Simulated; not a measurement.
# Mn4Dy2Si3In, PBE +U: a self-consistent calculation at fixed positions

Program: an electronic-structure code (development build), plane waves with its own PAW datasets. The cell is a crystal's, with a point defect. It was generated, and needn't be a real material.

## Input

Lengths are in Å, energies in eV and positions fractional. Keys for the starting density, mixing and convergence are left out.

```yaml
crystal:
  lattice:
    - [-2.035755, 2.079637, 5.401962]
    - [4.094636, 0.015969, 0.002685]
    - [0.031938, 8.200327, 0.056325]
  atoms:
    - { symbol: Mn, position: [0.480202, 0.223479, 0.645517] }
    - { symbol: Mn, position: [0.524083, 0.283621, 0.125526] }
    - { symbol: Mn, position: [0.50632, 0.745818, 0.864841] }
    - { symbol: Mn, position: [0.501048, 0.768882, 0.370403] }
    - { symbol: Dy, position: [0.018043, 0.00146, 0.982617] }
    - { symbol: Dy, position: [0.014828, 0.047208, 0.500852] }
    - { symbol: Si, position: [0.743544, 0.350976, 0.3111] }
    - { symbol: In, position: [0.77506, 0.349794, 0.793834] }
    - { symbol: Si, position: [0.236821, 0.616442, 0.198958] }
    - { symbol: Si, position: [0.247036, 0.592888, 0.695402] }
kpoints:
  mp_grid: { grid: [4, 5, 3], shift: [0.0, 0.5, 0.0] }
magnetization:
  spin_polarized: false
scf:
  occupations: { method: fermi_dirac }
hamiltonian:
  pseudopotentials: { kind: paw }
  xc: pbe
  hubbard:
    projectors: all-electron-ortho-atomic
    sites:
      - { species: Dy, l: f, u_eff: 6.55 }
      - { species: Mn, l: d, u_eff: 5.44 }
basis:
  ecutwfc: 420
```

## Result

- Free energy: -44279.3735 eV per cell, -4427.9373 eV per atom (its zero depends on the PAW datasets)
- Energy extrapolated to zero smearing: -44279.2814 eV per cell
- Valence electrons: 125
- k-points at the start of the run: 31
- Spin: not polarised

Electrons near each atom are the smooth valence density's integral over a sphere (radii in Å: Mn 1.40, Dy 1.40, Si 1.40, In 1.40). The spheres may overlap, only waves up to 11 Å⁻¹ are summed, and the values aren't ionic charges.

| Atom | Electrons |
|---|---|
| Mn 1 | 14.63 |
| Mn 2 | 14.50 |
| Mn 3 | 14.60 |
| Mn 4 | 14.54 |
| Dy 5 | 17.97 |
| Dy 6 | 17.98 |
| Si 7 | 3.53 |
| In 8 | 12.04 |
| Si 9 | 3.40 |
| Si 10 | 3.69 |

Eigenvalues of the Hubbard occupation matrices (for one spin):

- Mn 1 3d: 0.11 0.14 0.85 0.90 0.92
- Mn 2 3d: 0.10 0.13 0.83 0.91 0.93
- Mn 3 3d: 0.10 0.14 0.85 0.90 0.93
- Mn 4 3d: 0.11 0.15 0.84 0.90 0.91
- Dy 5 4f: 0.00 0.00 0.96 0.98 0.99 0.99 0.99
- Dy 6 4f: 0.00 0.00 0.96 0.98 0.99 0.99 0.99

Long-wave Fourier components of the smooth valence density, as its integral over the cell times exp(-iG·r), in electrons:

| h k l | d, Å | Re | Im |
|---|---|---|---|
| 0 0 1 | 7.629 | 2.74 | 11.9 |
| 1 0 1 | 5.441 | -5.52 | 6.35 |
| 1 0 0 | 5.389 | -17.1 | 5.33 |
| 1 0 2 | 3.850 | 25.1 | -5.69 |
| 0 1 0 | 3.829 | 20.0 | -10.8 |
| 1 -1 0 | 3.826 | 16.8 | -0.99 |
| 0 0 2 | 3.814 | 11.6 | 7.08 |
| 1 0 -1 | 3.794 | 4.16 | 2.15 |
| 0 1 1 | 3.627 | 2.06 | 1.02 |
| 1 -1 1 | 3.604 | 4.02 | -10.3 |
| 1 -1 -1 | 3.262 | -2.72 | -2.53 |
| 0 1 -1 | 3.249 | -10.4 | 1.81 |
| 0 1 2 | 2.909 | -6.64 | 4.03 |
| 2 0 1 | 2.896 | -6.82 | -7.26 |

This state isn't known to be the ground state.
